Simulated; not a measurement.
# Ba2O6Ti2, r2SCAN: a self-consistent calculation at fixed positions

Program: an electronic-structure code (development build), plane waves with its own PAW datasets. The cell matches entry 4124842 of the Crystallography Open Database, at 1.026 times its volume per atom.

## Input

Lengths are in Å, energies in eV and positions fractional. Keys for the starting density, mixing and convergence are left out.

```yaml
crystal:
  lattice:
    - [4.06766572, 0.0, 0.0]
    - [0.0, 8.13533144, 0.0]
    - [0.0, 0.0, 4.06766572]
  atoms:
    - { symbol: Ba, position: [0.0, 0.0, 0.0] }
    - { symbol: Ba, position: [0.0, 0.5, 0.0] }
    - { symbol: O, position: [0.5, 0.25, 0.0] }
    - { symbol: O, position: [0.5, 0.75, 0.0] }
    - { symbol: O, position: [0.0, 0.25, 0.5] }
    - { symbol: O, position: [0.0, 0.75, 0.5] }
    - { symbol: O, position: [0.5, 0.0, 0.5] }
    - { symbol: O, position: [0.5, 0.5, 0.5] }
    - { symbol: Ti, position: [0.5, 0.25, 0.5] }
    - { symbol: Ti, position: [0.5, 0.75, 0.5] }
kpoints:
  mp_grid: { grid: [5, 3, 5], shift: [0.5, 0.0, 0.5] }
magnetization:
  spin_polarized: true
scf:
  occupations: { method: fermi_dirac }
hamiltonian:
  pseudopotentials: { kind: paw }
  xc: r2scan
basis:
  ecutwfc: 500
```

## Result

- Free energy: -20367.3846 eV per cell, -2036.7385 eV per atom (its zero depends on the PAW datasets)
- Energy extrapolated to zero smearing: -20367.3846 eV per cell
- Valence electrons: 80
- k-points at the start of the run: 12
- Spin: collinear, with every site's spin moment under 0.01 μB

Electrons near each atom are the smooth valence density's integral over a sphere (radii in Å: Ba 1.40, O 0.95, Ti 1.40). The spheres may overlap, only waves up to 11 Å⁻¹ are summed, and the values aren't ionic charges.

| Atom | Electrons |
|---|---|
| Ba 1 | 7.40 |
| Ba 2 | 7.40 |
| O 3 | 5.71 |
| O 4 | 5.71 |
| O 5 | 5.71 |
| O 6 | 5.71 |
| O 7 | 5.71 |
| O 8 | 5.71 |
| Ti 9 | 11.38 |
| Ti 10 | 11.38 |

Long-wave Fourier components of the smooth valence density, as its integral over the cell times exp(-iG·r), in electrons:

| h k l | d, Å | Re | Im |
|---|---|---|---|
| 0 0 1 | 4.068 | -17.0 | 0.00 |
| 0 2 0 | 4.068 | -17.0 | 0.00 |
| 1 0 0 | 4.068 | -17.0 | 0.00 |
| 0 2 1 | 2.876 | 11.2 | 0.00 |
| 0 2 -1 | 2.876 | 11.2 | 0.00 |
| 1 0 1 | 2.876 | 11.2 | 0.00 |
| 1 0 -1 | 2.876 | 11.2 | 0.00 |
| 1 2 0 | 2.876 | 11.2 | 0.00 |
| 1 -2 0 | 2.876 | 11.2 | 0.00 |
| 1 2 1 | 2.349 | 14.6 | 0.00 |
| 1 2 -1 | 2.349 | 14.6 | 0.00 |
| 1 -2 1 | 2.349 | 14.6 | 0.00 |
| 1 -2 -1 | 2.349 | 14.6 | 0.00 |
| 0 0 2 | 2.034 | 30.4 | 0.00 |

This state isn't known to be the ground state.
